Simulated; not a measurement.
# Si2As2Ti2O4YClBi2, PBE: a self-consistent calculation at fixed positions

Program: an electronic-structure code (development build), plane waves with its own PAW datasets. The cell is a stack of two films. It was generated, and needn't be a real material.

## Input

Lengths are in Å, energies in eV and positions fractional. Keys for the starting density, mixing and convergence are left out.

```yaml
crystal:
  lattice:
    - [3.754406, -0.061545, 0.064296]
    - [0.140234, -8.62072, -0.052916]
    - [0.141637, 0.051159, 7.995762]
  atoms:
    - { symbol: Si, position: [0.21362, 0.800374, 0.28511] }
    - { symbol: Si, position: [0.724813, 0.796127, 0.075727] }
    - { symbol: As, position: [0.762152, 0.411646, 0.265658] }
    - { symbol: As, position: [0.116871, 0.19909, 0.088874] }
    - { symbol: Ti, position: [0.680877, 0.037019, 0.292616] }
    - { symbol: Ti, position: [0.178992, 0.510407, 0.08621] }
    - { symbol: O, position: [0.43599, 0.922518, 0.842732] }
    - { symbol: O, position: [0.975951, 0.896254, 0.559997] }
    - { symbol: O, position: [0.481719, 0.226147, 0.873284] }
    - { symbol: O, position: [0.875876, 0.203223, 0.577422] }
    - { symbol: "Y", position: [0.038932, 0.066483, 0.806026] }
    - { symbol: Cl, position: [0.01963, 0.571102, 0.852783] }
    - { symbol: Bi, position: [0.452536, 0.78199, 0.565828] }
    - { symbol: Bi, position: [0.514995, 0.314906, 0.580617] }
kpoints:
  mp_grid: { grid: [5, 2, 3], shift: [0.0, 0.5, 0.5] }
magnetization:
  spin_polarized: false
scf:
  occupations: { method: fermi_dirac }
  lower_state_search: "off"
hamiltonian:
  pseudopotentials: { kind: paw }
  xc: pbe
basis:
  ecutwfc: 420
```

## Result

- Free energy: -47968.8362 eV per cell, -3426.3454 eV per atom (its zero depends on the PAW datasets)
- Energy extrapolated to zero smearing: -47968.7319 eV per cell
- Valence electrons: 134
- k-points at the start of the run: 15
- Spin: not polarised

Electrons near each atom are the smooth valence density's integral over a sphere (radii in Å: Si 1.40, As 1.40, Ti 1.40, O 0.95, Y 1.40, Cl 1.28, Bi 1.40). The spheres may overlap, only waves up to 11 Å⁻¹ are summed, and the values aren't ionic charges.

| Atom | Electrons |
|---|---|
| Si 1 | 3.46 |
| Si 2 | 3.10 |
| As 3 | 14.22 |
| As 4 | 14.12 |
| Ti 5 | 10.62 |
| Ti 6 | 11.27 |
| O 7 | 5.66 |
| O 8 | 5.71 |
| O 9 | 5.59 |
| O 10 | 6.07 |
| Y 11 | 9.35 |
| Cl 12 | 6.39 |
| Bi 13 | 13.02 |
| Bi 14 | 13.80 |

Long-wave Fourier components of the smooth valence density, as its integral over the cell times exp(-iG·r), in electrons:

| h k l | d, Å | Re | Im |
|---|---|---|---|
| 0 1 0 | 8.617 | 6.99 | -21.6 |
| 0 0 1 | 7.992 | -0.75 | -2.72 |
| 0 1 -1 | 5.899 | -0.10 | -21.3 |
| 0 1 1 | 5.821 | -13.4 | 3.72 |
| 0 2 0 | 4.308 | -4.58 | 8.37 |
| 0 0 2 | 3.996 | -0.77 | -17.0 |
| 0 2 -1 | 3.814 | 10.3 | -7.77 |
| 0 2 1 | 3.771 | 17.3 | -33.1 |
| 1 0 0 | 3.751 | 0.57 | 1.26 |
| 0 1 -2 | 3.644 | 3.68 | -4.68 |
| 0 1 2 | 3.607 | -8.42 | 13.1 |
| 1 1 0 | 3.482 | 5.98 | -4.96 |
| 1 0 1 | 3.442 | 29.3 | -24.6 |
| 1 -1 0 | 3.399 | -8.10 | 6.48 |

This state isn't known to be the ground state.
